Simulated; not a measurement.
# Mn2O2, PBE: a self-consistent calculation at fixed positions

Program: an electronic-structure code (development build), plane waves with its own PAW datasets. The cell is a known structure type with other elements put in, at an estimated volume. It was generated, and needn't be a real material.

## Input

Lengths are in Å, energies in eV and positions fractional. Keys for the starting density, mixing and convergence are left out.

```yaml
crystal:
  lattice:
    - [4.42054262, 2.21027131, 2.21027131]
    - [2.21027131, 4.42054262, 2.21027131]
    - [2.21027131, 2.21027131, 4.42054262]
  atoms:
    - { symbol: Mn, position: [0.0, 0.0, 0.0], spin: 5.0 }
    - { symbol: Mn, position: [0.5, 0.5, 0.5], spin: -5.0 }
    - { symbol: O, position: [0.25, 0.25, 0.25] }
    - { symbol: O, position: [0.75, 0.75, 0.75] }
kpoints:
  mp_grid: { grid: [7, 7, 7], shift: [0.5, 0.5, 0.5] }
magnetization:
  spin_polarized: true
scf:
  occupations: { method: fermi_dirac }
hamiltonian:
  pseudopotentials: { kind: paw }
  xc: pbe
basis:
  ecutwfc: 420
```

## Result

- Free energy: -8932.6436 eV per cell, -2233.1609 eV per atom (its zero depends on the PAW datasets)
- Energy extrapolated to zero smearing: -8932.6432 eV per cell
- Valence electrons: 42
- k-points at the start of the run: 44
- Spin: collinear
- Total spin moment of the cell: about 0.0 μB

Electrons near each atom are the smooth valence density's integral over a sphere (radii in Å: Mn 1.40, O 0.95). The spheres may overlap, only waves up to 11 Å⁻¹ are summed, and the values aren't ionic charges. The spin moments are the program's own, from other spheres that don't overlap.

| Atom | Electrons | Spin moment, μB |
|---|---|---|
| Mn 1 | 14.25 | 4.04 |
| Mn 2 | 14.25 | -4.04 |
| O 3 | 5.67 | 0.00 |
| O 4 | 5.67 | 0.00 |

Long-wave Fourier components of the smooth valence density, as its integral over the cell times exp(-iG·r), in electrons:

| h k l | d, Å | Re | Im |
|---|---|---|---|
| 0 1 1 | 2.552 | 10.7 | 0.00 |
| 1 0 1 | 2.552 | 10.7 | 0.00 |
| 1 1 0 | 2.552 | 10.7 | 0.00 |
| 2 2 2 | 2.552 | 10.7 | 0.00 |
| 1 2 1 | 2.210 | 23.6 | 0.00 |
| 1 1 2 | 2.210 | 23.6 | 0.00 |
| 2 1 1 | 2.210 | 23.6 | 0.00 |
| 0 1 -1 | 1.563 | 15.2 | 0.00 |
| 1 0 -1 | 1.563 | 15.2 | 0.00 |
| 1 -1 0 | 1.563 | 15.2 | 0.00 |
| 2 3 3 | 1.563 | 15.2 | 0.00 |
| 3 2 3 | 1.563 | 15.2 | 0.00 |
| 3 3 2 | 1.563 | 15.2 | 0.00 |
| 0 2 0 | 1.333 | 6.04 | 0.00 |

This state isn't known to be the ground state.
